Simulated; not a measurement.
# V2Zr2Si2, PBE: a self-consistent calculation at fixed positions

Program: an electronic-structure code (development build), plane waves with its own PAW datasets. The cell is strained, with displaced atoms. It was generated, and needn't be a real material.

## Input

Lengths are in Å, energies in eV and positions fractional. Keys for the starting density, mixing and convergence are left out.

```yaml
crystal:
  lattice:
    - [3.676507, 2.0e-05, -0.00166]
    - [2.0e-05, 3.675596, 0.000584]
    - [-0.00324, 0.00114, 7.177611]
  atoms:
    - { symbol: V, position: [0.971285, 0.996451, 0.007593] }
    - { symbol: V, position: [0.515521, 0.489976, 0.007791] }
    - { symbol: Zr, position: [0.48679, 0.001804, 0.634396] }
    - { symbol: Zr, position: [0.010969, 0.476251, 0.361424] }
    - { symbol: Si, position: [0.504479, 0.011439, 0.250183] }
    - { symbol: Si, position: [0.970391, 0.514288, 0.745128] }
kpoints:
  mp_grid: { grid: [5, 5, 3], shift: [0.5, 0.5, 0.5] }
magnetization:
  spin_polarized: false
scf:
  occupations: { method: fermi_dirac }
  lower_state_search: "off"
hamiltonian:
  pseudopotentials: { kind: paw }
  xc: pbe
basis:
  ecutwfc: 420
```

## Result

- Free energy: -15468.3628 eV per cell, -2578.0605 eV per atom (its zero depends on the PAW datasets)
- Energy extrapolated to zero smearing: -15468.3116 eV per cell
- Valence electrons: 58
- k-points at the start of the run: 38
- Spin: not polarised

Electrons near each atom are the smooth valence density's integral over a sphere (radii in Å: V 1.40, Zr 1.40, Si 1.40). The spheres may overlap, only waves up to 11 Å⁻¹ are summed, and the values aren't ionic charges.

| Atom | Electrons |
|---|---|
| V 1 | 12.45 |
| V 2 | 12.45 |
| Zr 3 | 10.14 |
| Zr 4 | 10.17 |
| Si 5 | 3.87 |
| Si 6 | 3.73 |

Long-wave Fourier components of the smooth valence density, as its integral over the cell times exp(-iG·r), in electrons:

| h k l | d, Å | Re | Im |
|---|---|---|---|
| 0 0 1 | 7.178 | 10.0 | -1.34 |
| 1 0 0 | 3.676 | -0.14 | 1.97 |
| 0 1 0 | 3.676 | 0.10 | -1.55 |
| 0 0 2 | 3.589 | 13.3 | -2.00 |
| 1 0 -1 | 3.273 | 0.03 | 10.2 |
| 0 1 1 | 3.272 | -1.08 | 7.36 |
| 0 1 -1 | 3.271 | 0.85 | -6.75 |
| 1 0 1 | 3.271 | -0.07 | -3.93 |
| 1 1 0 | 2.599 | 3.57 | 0.52 |
| 1 -1 0 | 2.599 | 3.67 | 0.34 |
| 1 0 -2 | 2.569 | -0.47 | -7.40 |
| 0 1 2 | 2.568 | 0.87 | -9.53 |
| 0 1 -2 | 2.567 | -0.36 | 9.18 |
| 1 0 2 | 2.567 | -0.18 | 11.5 |

This state isn't known to be the ground state.
